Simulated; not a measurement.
# GaMn3Ge, PBE: a self-consistent calculation at fixed positions

Program: an electronic-structure code (development build), plane waves with its own PAW datasets. The cell is a known structure type with other elements put in, then strained and with its atoms displaced. It was generated, and needn't be a real material.

## Input

Lengths are in Å, energies in eV and positions fractional. Keys for the starting density, mixing and convergence are left out.

```yaml
crystal:
  lattice:
    - [4.276155, -0.063008, 0.037666]
    - [-0.063008, 4.059305, 0.021887]
    - [0.037666, 0.021887, 4.216624]
  atoms:
    - { symbol: Ga, position: [0.006955, 0.003618, 0.006373] }
    - { symbol: Mn, position: [0.000271, 0.510024, 0.501078] }
    - { symbol: Mn, position: [0.497383, 0.009899, 0.483573] }
    - { symbol: Mn, position: [0.503132, 0.494367, 0.983221] }
    - { symbol: Ge, position: [0.49707, 0.491663, 0.48474] }
kpoints:
  mp_grid: { grid: [4, 5, 4], shift: [0.5, 0.5, 0.5] }
magnetization:
  spin_polarized: false
scf:
  occupations: { method: fermi_dirac }
  lower_state_search: "off"
hamiltonian:
  pseudopotentials: { kind: paw }
  xc: pbe
basis:
  ecutwfc: 420
```

## Result

- Free energy: -19768.1665 eV per cell, -3953.6333 eV per atom (its zero depends on the PAW datasets)
- Energy extrapolated to zero smearing: -19767.9860 eV per cell
- Valence electrons: 72
- k-points at the start of the run: 40
- Spin: not polarised

Electrons near each atom are the smooth valence density's integral over a sphere (radii in Å: Ga 1.40, Mn 1.40, Ge 1.40). The spheres may overlap, only waves up to 11 Å⁻¹ are summed, and the values aren't ionic charges.

| Atom | Electrons |
|---|---|
| Ga 1 | 11.79 |
| Mn 2 | 14.75 |
| Mn 3 | 15.10 |
| Mn 4 | 14.85 |
| Ge 5 | 15.17 |

Long-wave Fourier components of the smooth valence density, as its integral over the cell times exp(-iG·r), in electrons:

| h k l | d, Å | Re | Im |
|---|---|---|---|
| 1 0 0 | 4.274 | -13.2 | -0.66 |
| 0 0 1 | 4.216 | -13.1 | -1.40 |
| 0 1 0 | 4.058 | -12.9 | -1.26 |
| 1 0 1 | 3.029 | 8.30 | 0.80 |
| 1 -1 0 | 2.989 | 8.38 | -2.57 |
| 1 0 -1 | 2.975 | 8.38 | -0.44 |
| 0 1 1 | 2.940 | 8.24 | -1.73 |
| 0 1 -1 | 2.908 | 8.38 | 1.59 |
| 1 1 0 | 2.899 | 8.23 | 1.40 |
| 1 -1 1 | 2.443 | 26.2 | 1.56 |
| 1 -1 -1 | 2.433 | 26.2 | 0.22 |
| 1 1 1 | 2.412 | 26.1 | -1.30 |
| 1 1 -1 | 2.367 | 25.5 | -2.60 |
| 2 0 0 | 2.137 | 38.9 | -0.43 |

This state isn't known to be the ground state.
